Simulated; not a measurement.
# Ge2O8Cd2Li4, r2SCAN: a self-consistent calculation at fixed positions

Program: an electronic-structure code (development build), plane waves with its own PAW datasets. The cell is a slab in vacuum. It was generated, and needn't be a real material.

## Input

Lengths are in Å, energies in eV and positions fractional. Keys for the starting density, mixing and convergence are left out.

```yaml
crystal:
  lattice:
    - [5.511646, 0.0, 0.0]
    - [-0.026765, -8.75476, 0.0]
    - [0.0, 0.0, 20.27762938]
  atoms:
    - { symbol: Ge, position: [0.185621, 0.349122, 0.48331872] }
    - { symbol: Ge, position: [0.812909, 0.845853, 0.48544683] }
    - { symbol: O, position: [0.199622, 0.19878, 0.55719142] }
    - { symbol: O, position: [0.808778, 0.719734, 0.55776942] }
    - { symbol: O, position: [0.332546, 0.250709, 0.42241002] }
    - { symbol: O, position: [0.664505, 0.018724, 0.50431078] }
    - { symbol: O, position: [0.342164, 0.522107, 0.5020695] }
    - { symbol: O, position: [0.660913, 0.753794, 0.41918115] }
    - { symbol: Cd, position: [0.182613, 0.660718, 0.58051705] }
    - { symbol: Cd, position: [0.828985, 0.165719, 0.58081885] }
    - { symbol: Li, position: [0.335926, 0.00292, 0.53290918] }
    - { symbol: Li, position: [0.677087, 0.177559, 0.43610899] }
    - { symbol: Li, position: [0.34164, 0.679861, 0.43416143] }
    - { symbol: Li, position: [0.668238, 0.507425, 0.53901393] }
    - { symbol: O, position: [0.156675, 0.874837, 0.47186912] }
    - { symbol: O, position: [0.8399, 0.368582, 0.47125945] }
kpoints:
  mp_grid: { grid: [3, 2, 1], shift: [0.5, 0.0, 0.0] }
magnetization:
  spin_polarized: false
scf:
  occupations: { method: fermi_dirac }
  lower_state_search: "off"
hamiltonian:
  pseudopotentials: { kind: paw }
  xc: r2scan
efield:
  axis: 3
  dipole_correction: true
basis:
  ecutwfc: 500
```

## Result

- Free energy: -30510.8751 eV per cell, -1906.9297 eV per atom (its zero depends on the PAW datasets)
- Energy extrapolated to zero smearing: -30510.8018 eV per cell
- Valence electrons: 128
- k-points at the start of the run: 4
- Spin: not polarised

Electrons near each atom are the smooth valence density's integral over a sphere (radii in Å: Ge 1.40, O 0.95, Cd 1.40, Li 1.40). The spheres may overlap, only waves up to 11 Å⁻¹ are summed, and the values aren't ionic charges.

| Atom | Electrons |
|---|---|
| Ge 1 | 14.21 |
| Ge 2 | 14.33 |
| O 3 | 5.61 |
| O 4 | 5.66 |
| O 5 | 5.66 |
| O 6 | 5.75 |
| O 7 | 5.73 |
| O 8 | 5.61 |
| Cd 9 | 18.60 |
| Cd 10 | 18.62 |
| Li 11 | 3.47 |
| Li 12 | 3.06 |
| Li 13 | 3.18 |
| Li 14 | 3.08 |
| O 15 | 5.57 |
| O 16 | 5.57 |

Long-wave Fourier components of the smooth valence density, as its integral over the cell times exp(-iG·r), in electrons:

| h k l | d, Å | Re | Im |
|---|---|---|---|
| 0 0 1 | 20.278 | -119 | 11.8 |
| 0 0 2 | 10.139 | 93.5 | -19.6 |
| 0 1 0 | 8.755 | 0.43 | 0.11 |
| 0 1 1 | 8.038 | -0.41 | 0.00 |
| 0 1 -1 | 8.038 | -0.49 | -0.16 |
| 0 0 3 | 6.759 | -59.6 | 20.7 |
| 0 1 2 | 6.626 | 0.54 | -0.17 |
| 0 1 -2 | 6.626 | 0.46 | 0.22 |
| 1 0 0 | 5.512 | 18.1 | -0.41 |
| 0 1 3 | 5.350 | -0.87 | 0.38 |
| 0 1 -3 | 5.350 | -0.24 | -0.36 |
| 1 0 1 | 5.319 | -16.5 | 10.2 |
| 1 0 -1 | 5.319 | -16.7 | -9.43 |
| 0 0 4 | 5.069 | 25.8 | -15.0 |

This state isn't known to be the ground state.
